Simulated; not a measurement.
# H8F2N4Zn, a composed functional: a self-consistent calculation at fixed positions

Program: an electronic-structure code (development build), plane waves with its own PAW datasets. The cell is a known structure type with other elements put in, at an estimated volume. It was generated, and needn't be a real material.

## Input

Lengths are in Å, energies in eV and positions fractional. Keys for the starting density, mixing and convergence are left out.

```yaml
crystal:
  lattice:
    - [4.214104, 3.712536, 0.0]
    - [4.214104, -3.712536, 0.0]
    - [1.036679, 0.0, -3.730555]
  atoms:
    - { symbol: H, position: [0.325, 0.999, 0.464] }
    - { symbol: H, position: [0.001, 0.675, 0.536] }
    - { symbol: H, position: [0.675, 0.001, 0.536] }
    - { symbol: H, position: [0.999, 0.325, 0.464] }
    - { symbol: F, position: [0.2868, 0.2868, 0.0] }
    - { symbol: F, position: [0.7132, 0.7132, 0.0] }
    - { symbol: "N", position: [0.239, 0.855, 0.619] }
    - { symbol: "N", position: [0.145, 0.761, 0.381] }
    - { symbol: "N", position: [0.761, 0.145, 0.381] }
    - { symbol: "N", position: [0.855, 0.239, 0.619] }
    - { symbol: H, position: [0.384, 0.734, 0.67] }
    - { symbol: H, position: [0.266, 0.616, 0.33] }
    - { symbol: H, position: [0.616, 0.266, 0.33] }
    - { symbol: H, position: [0.734, 0.384, 0.67] }
    - { symbol: Zn, position: [0.0, 0.0, 0.0] }
kpoints:
  mp_grid: { grid: [4, 4, 5], shift: [0.0, 0.0, 0.0] }
magnetization:
  spin_polarized: false
scf:
  occupations: { method: fermi_dirac }
  lower_state_search: "off"
hamiltonian:
  pseudopotentials: { kind: paw }
  xc: { exchange: { rpbe: 0.79, rpw86: 0.21 }, correlation: vwn5 }
basis:
  ecutwfc: 420
```

## Result

- Free energy: -6709.0886 eV per cell, -447.2726 eV per atom (its zero depends on the PAW datasets)
- Energy extrapolated to zero smearing: -6709.0886 eV per cell
- Valence electrons: 54
- k-points at the start of the run: 27
- Spin: not polarised

Electrons near each atom are the smooth valence density's integral over a sphere (radii in Å: H 0.66, F 0.96, N 1.02, Zn 1.40). The spheres may overlap, only waves up to 11 Å⁻¹ are summed, and the values aren't ionic charges.

| Atom | Electrons |
|---|---|
| H 1 | 0.99 |
| H 2 | 0.99 |
| H 3 | 0.99 |
| H 4 | 0.99 |
| F 5 | 6.67 |
| F 6 | 6.67 |
| N 7 | 5.73 |
| N 8 | 5.73 |
| N 9 | 5.73 |
| N 10 | 5.73 |
| H 11 | 0.98 |
| H 12 | 0.98 |
| H 13 | 0.98 |
| H 14 | 0.98 |
| Zn 15 | 11.76 |

Long-wave Fourier components of the smooth valence density, as its integral over the cell times exp(-iG·r), in electrons:

| h k l | d, Å | Re | Im |
|---|---|---|---|
| 0 1 0 | 5.480 | 13.0 | 0.00 |
| 1 0 0 | 5.480 | 13.0 | 0.00 |
| 1 1 0 | 4.060 | 12.5 | 0.00 |
| 0 0 1 | 3.731 | 6.64 | 0.00 |
| 1 -1 0 | 3.712 | 7.16 | 0.00 |
| 0 1 1 | 3.381 | 2.92 | 0.00 |
| 1 0 1 | 3.381 | 2.92 | 0.00 |
| 1 1 1 | 3.208 | -3.40 | 0.00 |
| 0 1 -1 | 2.853 | 1.86 | 0.00 |
| 1 0 -1 | 2.853 | 1.86 | 0.00 |
| 0 2 0 | 2.740 | -9.77 | 0.00 |
| 2 0 0 | 2.740 | -9.77 | 0.00 |
| 1 -1 1 | 2.631 | 26.2 | 0.00 |
| 1 -1 -1 | 2.631 | 26.2 | 0.00 |

This state isn't known to be the ground state.
